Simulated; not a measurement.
# Os4Nd2, PBE +U: a self-consistent calculation at fixed positions

Program: an electronic-structure code (development build), plane waves with its own PAW datasets. The cell is a known structure type with other elements put in, then strained and with its atoms displaced. It was generated, and needn't be a real material.

## Input

Lengths are in Å, energies in eV and positions fractional. Keys for the starting density, mixing and convergence are left out.

```yaml
crystal:
  lattice:
    - [-0.000534, 3.985526, 3.985019]
    - [3.984964, -6.5e-05, 3.984551]
    - [3.985421, 3.985515, -0.000523]
  atoms:
    - { symbol: Os, position: [0.653541, 0.619042, 0.611993], spin: 2.0 }
    - { symbol: Os, position: [0.110947, 0.671615, 0.646785], spin: 2.0 }
    - { symbol: Os, position: [0.650721, 0.628461, 0.086115], spin: 2.0 }
    - { symbol: Os, position: [0.633919, 0.151041, 0.643799], spin: 2.0 }
    - { symbol: Nd, position: [0.006822, 0.937716, 0.005286], spin: 3.0 }
    - { symbol: Nd, position: [0.280025, 0.195262, 0.28198], spin: 3.0 }
kpoints:
  mp_grid: { grid: [4, 4, 4], shift: [0.0, 0.0, 0.0] }
magnetization:
  spin_polarized: true
scf:
  occupations: { method: fermi_dirac, width: 0.029 }
hamiltonian:
  pseudopotentials: { kind: paw }
  xc: pbe
  hubbard:
    projectors: all-electron-ortho-atomic
    sites:
      - { species: Nd, l: f, u: 3.14, j: 0.95 }
      - { species: Os, l: d, u: 2.25, j: 0.61 }
basis:
  ecutwfc: 420
```

## Result

- Free energy: -60193.8662 eV per cell, -10032.3110 eV per atom (its zero depends on the PAW datasets)
- Energy extrapolated to zero smearing: -60193.8596 eV per cell
- Valence electrons: 92
- k-points at the start of the run: 36
- Spin: collinear
- Total spin moment of the cell: about 4.4 μB

Electrons near each atom are the smooth valence density's integral over a sphere (radii in Å: Os 1.40, Nd 1.40). The spheres may overlap, only waves up to 11 Å⁻¹ are summed, and the values aren't ionic charges. The spin moments are the program's own, from other spheres that don't overlap.

| Atom | Electrons | Spin moment, μB |
|---|---|---|
| Os 1 | 14.76 | -0.31 |
| Os 2 | 14.85 | -0.48 |
| Os 3 | 14.76 | -0.58 |
| Os 4 | 14.73 | -0.44 |
| Nd 5 | 11.62 | 3.00 |
| Nd 6 | 11.55 | 3.03 |

Long-wave Fourier components of the smooth valence density, as the integral over the cell of the density times exp(-iG·r), in electrons:

| h k l | d, Å | Re | Im |
|---|---|---|---|
| 1 0 0 | 4.602 | -5.17 | 11.6 |
| 0 0 1 | 4.602 | -6.25 | 11.5 |
| 0 1 0 | 4.602 | -3.99 | 12.9 |
| 1 1 1 | 4.601 | -11.7 | 1.03 |
| 1 0 1 | 3.986 | -2.85 | 2.85 |
| 0 1 1 | 3.986 | -3.24 | 2.21 |
| 1 1 0 | 3.985 | 0.70 | 1.43 |
| 1 0 -1 | 2.818 | 12.4 | -0.18 |
| 1 -1 0 | 2.818 | 10.9 | -12.7 |
| 1 1 2 | 2.818 | 9.98 | -10.2 |
| 0 1 -1 | 2.818 | 10.7 | 6.57 |
| 2 1 1 | 2.818 | 11.2 | 0.25 |
| 1 2 1 | 2.818 | 9.48 | 5.26 |
| 1 -1 -1 | 2.404 | 11.5 | 14.6 |

This state isn't known to be the ground state. An open f shell has many self-consistent states, and a run often ends in a higher one.
